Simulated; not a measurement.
# MnBr2, r2SCAN: a self-consistent calculation at fixed positions

Program: an electronic-structure code (development build), plane waves with its own PAW datasets. The system is an isolated atom, molecule or cluster in a periodic box.

## Input

Lengths are in Å, energies in eV and positions fractional. Keys for the starting density, mixing and convergence are left out.

```yaml
crystal:
  lattice:
    - [13.817104, 0.0, 0.0]
    - [0.0, 14.344847, 0.0]
    - [0.0, 0.0, 10.99757]
  atoms:
    - { symbol: Mn, position: [0.501617049, 0.50219492, 0.504604754] }
    - { symbol: Br, position: [0.616899993, 0.369005864, 0.481318384] }
    - { symbol: Br, position: [0.383100007, 0.630994136, 0.518681616] }
kpoints:
  mp_grid: { grid: [1, 1, 1], shift: [0.0, 0.0, 0.0] }
magnetization:
  spin_polarized: false
scf:
  occupations: { method: gaussian, width: 0.0825 }
  lower_state_search: "off"
hamiltonian:
  pseudopotentials: { kind: paw }
  xc: r2scan
basis:
  ecutwfc: 500
```

## Result

- Free energy: -9486.0326 eV per cell, -3162.0109 eV per atom (its zero depends on the PAW datasets)
- Energy extrapolated to zero smearing: -9486.0093 eV per cell
- Valence electrons: 29
- k-points at the start of the run: 1
- Spin: not polarised

Electrons near each atom are the smooth valence density's integral over a sphere (radii in Å: Mn 1.40, Br 1.40). The spheres may overlap, only waves up to 11 Å⁻¹ are summed, and the values aren't ionic charges.

| Atom | Electrons |
|---|---|
| Mn 1 | 13.75 |
| Br 2 | 5.99 |
| Br 3 | 6.00 |

Long-wave Fourier components of the smooth valence density, as its integral over the cell times exp(-iG·r), in electrons:

| h k l | d, Å | Re | Im |
|---|---|---|---|
| 0 1 0 | 14.345 | -23.8 | 0.19 |
| 1 0 0 | 13.817 | -24.6 | 0.15 |
| 0 0 1 | 10.998 | -27.4 | 0.41 |
| 1 1 0 | 9.951 | 27.2 | -0.34 |
| 1 -1 0 | 9.951 | 14.3 | 0.04 |
| 0 1 1 | 8.728 | 21.5 | -0.58 |
| 0 1 -1 | 8.728 | 23.7 | 0.21 |
| 1 0 1 | 8.605 | 24.3 | -0.54 |
| 1 0 -1 | 8.605 | 22.4 | 0.25 |
| 1 1 1 | 7.379 | -25.7 | 0.72 |
| 1 1 -1 | 7.379 | -25.9 | -0.07 |
| 1 -1 1 | 7.379 | -15.3 | 0.34 |
| 1 -1 -1 | 7.379 | -12.4 | -0.43 |
| 0 2 0 | 7.172 | 12.7 | -0.37 |

This state isn't known to be the ground state.
